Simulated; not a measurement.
# KCuO3, PBE0: a self-consistent calculation at fixed positions

Program: an electronic-structure code (development build), plane waves with its own PAW datasets. The cell is a known structure type with other elements put in, at an estimated volume. It was generated, and needn't be a real material.

## Input

Lengths are in Å, energies in eV and positions fractional. Keys for the starting density, mixing and convergence are left out.

```yaml
crystal:
  lattice:
    - [-4.00374282, 0.0, 0.0]
    - [0.0, -2.85198496, 2.86174146]
    - [0.0, 2.85198496, 2.86174146]
  atoms:
    - { symbol: K, position: [0.0, 0.0, 0.0] }
    - { symbol: Cu, position: [0.5, 0.5143, 0.5143], spin: 1.0 }
    - { symbol: O, position: [0.0, 0.489, 0.489] }
    - { symbol: O, position: [0.5, 0.99223, 0.50443] }
    - { symbol: O, position: [0.5, 0.50443, 0.99223] }
kpoints:
  mp_grid: { grid: [5, 5, 5], shift: [0, 0, 0] }
magnetization:
  spin_polarized: true
scf:
  occupations: { method: fermi_dirac }
hamiltonian:
  pseudopotentials: { kind: paw }
  xc: pbe0
basis:
  ecutwfc: 420
```

## Result

- Free energy: -9857.9228 eV per cell, -1971.5846 eV per atom (its zero depends on the PAW datasets)
- Energy extrapolated to zero smearing: -9857.9221 eV per cell
- Valence electrons: 46
- k-points at the start of the run: 27
- Spin: collinear
- Total spin moment of the cell: about 4.0 μB

Electrons near each atom are the smooth valence density's integral over a sphere (radii in Å: K 1.40, Cu 1.40, O 0.95). The spheres may overlap, only waves up to 11 Å⁻¹ are summed, and the values aren't ionic charges. The spin moments are the program's own, from other spheres that don't overlap.

| Atom | Electrons | Spin moment, μB |
|---|---|---|
| K 1 | 7.84 | 0.00 |
| Cu 2 | 18.96 | 1.00 |
| O 3 | 5.51 | 0.80 |
| O 4 | 5.45 | 0.94 |
| O 5 | 5.45 | 0.94 |

Long-wave Fourier components of the smooth valence density, as its integral over the cell times exp(-iG·r), in electrons:

| h k l | d, Å | Re | Im |
|---|---|---|---|
| 0 0 1 | 4.040 | -14.7 | 1.47 |
| 0 1 0 | 4.040 | -14.7 | 1.47 |
| 1 0 0 | 4.004 | -14.7 | 0.00 |
| 0 1 1 | 2.862 | 14.6 | -2.11 |
| 0 1 -1 | 2.852 | 14.8 | 0.00 |
| 1 0 1 | 2.844 | 14.4 | -1.90 |
| 1 0 -1 | 2.844 | 14.4 | 1.90 |
| 1 1 0 | 2.844 | 14.4 | -1.90 |
| 1 -1 0 | 2.844 | 14.4 | 1.90 |
| 1 1 1 | 2.328 | 2.07 | 2.94 |
| 1 -1 -1 | 2.328 | 2.07 | -2.94 |
| 1 1 -1 | 2.323 | 1.80 | 0.00 |
| 1 -1 1 | 2.323 | 1.80 | 0.00 |
| 0 0 2 | 2.020 | 23.0 | -1.48 |

This state isn't known to be the ground state.
